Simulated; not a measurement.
# Rh4As12, PBE: a self-consistent calculation at fixed positions

Program: an electronic-structure code (development build), plane waves with its own PAW datasets. The cell is strained, with displaced atoms. It was generated, and needn't be a real material.

## Input

Lengths are in Å, energies in eV and positions fractional. Keys for the starting density, mixing and convergence are left out.

```yaml
crystal:
  lattice:
    - [-4.260534, 4.23521, 4.37019]
    - [4.236062, -4.27205, 4.382557]
    - [4.288433, 4.299949, -4.40703]
  atoms:
    - { symbol: Rh, position: [0.524271, 0.504561, 0.527243] }
    - { symbol: Rh, position: [0.977427, 0.973617, 0.48323] }
    - { symbol: Rh, position: [0.565142, 0.98988, 0.008696] }
    - { symbol: Rh, position: [0.034392, 0.511805, 0.015024] }
    - { symbol: As, position: [0.485107, 0.180803, 0.303754] }
    - { symbol: As, position: [0.835411, 0.17924, 0.69999] }
    - { symbol: As, position: [0.469917, 0.846687, 0.648458] }
    - { symbol: As, position: [0.195173, 0.893615, 0.37548] }
    - { symbol: As, position: [0.364079, 0.493178, 0.184412] }
    - { symbol: As, position: [0.665513, 0.800136, 0.121326] }
    - { symbol: As, position: [0.708306, 0.561035, 0.86111] }
    - { symbol: As, position: [0.319053, 0.155844, 0.846691] }
    - { symbol: As, position: [0.111496, 0.347462, 0.45928] }
    - { symbol: As, position: [0.122824, 0.639183, 0.741933] }
    - { symbol: As, position: [0.849713, 0.637635, 0.538858] }
    - { symbol: As, position: [0.8818, 0.337648, 0.187476] }
kpoints:
  mp_grid: { grid: [3, 3, 3], shift: [0.0, 0.0, 0.5] }
magnetization:
  spin_polarized: false
scf:
  occupations: { method: fermi_dirac }
  lower_state_search: "off"
hamiltonian:
  pseudopotentials: { kind: paw }
  xc: pbe
basis:
  ecutwfc: 420
```

## Result

- Free energy: -83882.5175 eV per cell, -5242.6573 eV per atom (its zero depends on the PAW datasets)
- Energy extrapolated to zero smearing: -83882.4093 eV per cell
- Valence electrons: 248
- k-points at the start of the run: 14
- Spin: not polarised

Electrons near each atom are the smooth valence density's integral over a sphere (radii in Å: Rh 1.40, As 1.40). The spheres may overlap, only waves up to 11 Å⁻¹ are summed, and the values aren't ionic charges.

| Atom | Electrons |
|---|---|
| Rh 1 | 16.92 |
| Rh 2 | 16.60 |
| Rh 3 | 16.87 |
| Rh 4 | 16.54 |
| As 5 | 14.06 |
| As 6 | 14.04 |
| As 7 | 14.18 |
| As 8 | 14.21 |
| As 9 | 14.08 |
| As 10 | 14.68 |
| As 11 | 14.36 |
| As 12 | 13.88 |
| As 13 | 14.35 |
| As 14 | 14.43 |
| As 15 | 14.57 |
| As 16 | 14.45 |

Long-wave Fourier components of the smooth valence density, as the integral over the cell of the density times exp(-iG·r), in electrons:

| h k l | d, Å | Re | Im |
|---|---|---|---|
| 0 1 -1 | 6.137 | 6.94 | -2.89 |
| 1 0 -1 | 6.124 | -13.0 | 7.31 |
| 0 1 0 | 6.090 | -16.7 | 4.18 |
| 1 0 0 | 6.085 | -1.36 | 6.56 |
| 0 0 1 | 6.051 | -15.9 | 0.74 |
| 1 -1 0 | 6.012 | -12.7 | 2.17 |
| 1 1 -1 | 4.376 | -57.7 | 8.61 |
| 1 -1 1 | 4.267 | -24.6 | 5.49 |
| 1 -1 -1 | 4.262 | -36.4 | 20.0 |
| 1 1 -2 | 3.563 | -26.0 | -2.74 |
| 0 2 -1 | 3.542 | -34.8 | -8.79 |
| 2 0 -1 | 3.535 | -19.8 | 0.63 |
| 1 1 0 | 3.529 | -24.1 | -8.22 |
| 0 1 -2 | 3.519 | -21.6 | 2.47 |

This state isn't known to be the ground state.
